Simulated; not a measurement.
# KF6RhRb2, r2SCAN: a self-consistent calculation at fixed positions

Program: an electronic-structure code (development build), plane waves with its own PAW datasets. The cell is strained, with displaced atoms. It was generated, and needn't be a real material.

## Input

Lengths are in Å, energies in eV and positions fractional. Keys for the starting density, mixing and convergence are left out.

```yaml
crystal:
  lattice:
    - [-0.028346, 4.512272, 4.287257]
    - [4.421056, -0.066258, 4.325168]
    - [4.355221, 4.484348, -0.000423]
  atoms:
    - { symbol: K, position: [0.508042, 0.498861, 0.509396] }
    - { symbol: F, position: [0.779491, 0.208867, 0.234582] }
    - { symbol: F, position: [0.220329, 0.775461, 0.228737] }
    - { symbol: F, position: [0.228682, 0.785239, 0.764923] }
    - { symbol: F, position: [0.782414, 0.225871, 0.768737] }
    - { symbol: F, position: [0.226185, 0.218377, 0.769214] }
    - { symbol: F, position: [0.775375, 0.776362, 0.223011] }
    - { symbol: Rh, position: [0.004453, 0.988685, 0.006813] }
    - { symbol: Rb, position: [0.233094, 0.252526, 0.259972] }
    - { symbol: Rb, position: [0.751651, 0.732751, 0.751655] }
kpoints:
  mp_grid: { grid: [4, 4, 4], shift: [0.0, 0.0, 0.0] }
magnetization:
  spin_polarized: false
scf:
  occupations: { method: cold, width: 0.1158 }
  lower_state_search: "off"
hamiltonian:
  pseudopotentials: { kind: paw }
  xc: r2scan
basis:
  ecutwfc: 500
```

## Result

- Free energy: -19380.9224 eV per cell, -1938.0922 eV per atom (its zero depends on the PAW datasets)
- Energy extrapolated to zero smearing: -19380.9224 eV per cell
- Valence electrons: 86
- k-points at the start of the run: 36
- Spin: not polarised

Electrons near each atom are the smooth valence density's integral over a sphere (radii in Å: K 1.40, F 0.96, Rh 1.40, Rb 1.40). The spheres may overlap, only waves up to 11 Å⁻¹ are summed, and the values aren't ionic charges.

| Atom | Electrons |
|---|---|
| K 1 | 7.98 |
| F 2 | 6.74 |
| F 3 | 6.73 |
| F 4 | 6.75 |
| F 5 | 6.71 |
| F 6 | 6.75 |
| F 7 | 6.78 |
| Rh 8 | 16.74 |
| Rb 9 | 7.45 |
| Rb 10 | 7.44 |

Long-wave Fourier components of the smooth valence density, as its integral over the cell times exp(-iG·r), in electrons:

| h k l | d, Å | Re | Im |
|---|---|---|---|
| 0 1 0 | 5.157 | 13.6 | 0.96 |
| 1 0 0 | 5.098 | 14.3 | -0.08 |
| 1 1 1 | 5.058 | 14.3 | 0.81 |
| 0 0 1 | 5.057 | 11.3 | -0.08 |
| 1 0 1 | 4.530 | 21.2 | -1.87 |
| 0 1 1 | 4.402 | 21.3 | 0.24 |
| 1 1 0 | 4.306 | 21.2 | -1.23 |
| 1 -1 0 | 3.191 | 15.4 | -1.12 |
| 0 1 -1 | 3.135 | 14.4 | 2.72 |
| 1 1 2 | 3.124 | 14.3 | -0.43 |
| 2 1 1 | 3.108 | 14.7 | -0.72 |
| 1 2 1 | 3.091 | 15.0 | 0.38 |
| 1 0 -1 | 3.065 | 14.0 | 1.35 |
| 1 -1 1 | 2.736 | 5.83 | -1.02 |

This state isn't known to be the ground state.
